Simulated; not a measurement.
# MgH, r2SCAN: a self-consistent calculation at fixed positions

Program: an electronic-structure code (development build), plane waves with its own PAW datasets. The cell is a known structure type with other elements put in, at an estimated volume. It was generated, and needn't be a real material.

## Input

Lengths are in Å, energies in eV and positions fractional. Keys for the starting density, mixing and convergence are left out.

```yaml
crystal:
  lattice:
    - [3.081834, 0.0, 0.0]
    - [0.0, 3.081834, 0.0]
    - [0.0, 0.0, 3.081834]
  atoms:
    - { symbol: Mg, position: [0.0, 0.0, 0.0] }
    - { symbol: H, position: [0.5, 0.5, 0.5] }
kpoints:
  mp_grid: { grid: [6, 6, 6], shift: [0.0, 0.0, 0.0] }
magnetization:
  spin_polarized: false
scf:
  occupations: { method: fermi_dirac }
  lower_state_search: "off"
hamiltonian:
  pseudopotentials: { kind: paw }
  xc: r2scan
basis:
  ecutwfc: 500
```

## Result

- Free energy: -1941.2841 eV per cell, -970.6421 eV per atom (its zero depends on the PAW datasets)
- Energy extrapolated to zero smearing: -1941.2748 eV per cell
- Valence electrons: 11
- k-points at the start of the run: 20
- Spin: not polarised

Electrons near each atom are the smooth valence density's integral over a sphere (radii in Å: Mg 1.40, H 0.66). The spheres may overlap, only waves up to 11 Å⁻¹ are summed, and the values aren't ionic charges.

| Atom | Electrons |
|---|---|
| Mg 1 | 8.76 |
| H 2 | 0.54 |

Long-wave Fourier components of the smooth valence density, as its integral over the cell times exp(-iG·r), in electrons:

| h k l | d, Å | Re | Im |
|---|---|---|---|
| 0 0 1 | 3.082 | 6.39 | 0.00 |
| 0 1 0 | 3.082 | 6.39 | 0.00 |
| 1 0 0 | 3.082 | 6.39 | 0.00 |
| 0 1 1 | 2.179 | 6.50 | 0.00 |
| 0 1 -1 | 2.179 | 6.50 | 0.00 |
| 1 0 1 | 2.179 | 6.50 | 0.00 |
| 1 0 -1 | 2.179 | 6.50 | 0.00 |
| 1 1 0 | 2.179 | 6.50 | 0.00 |
| 1 -1 0 | 2.179 | 6.50 | 0.00 |
| 1 1 1 | 1.779 | 5.07 | 0.00 |
| 1 1 -1 | 1.779 | 5.07 | 0.00 |
| 1 -1 1 | 1.779 | 5.07 | 0.00 |
| 1 -1 -1 | 1.779 | 5.07 | 0.00 |
| 0 0 2 | 1.541 | 4.94 | 0.00 |

This state isn't known to be the ground state.
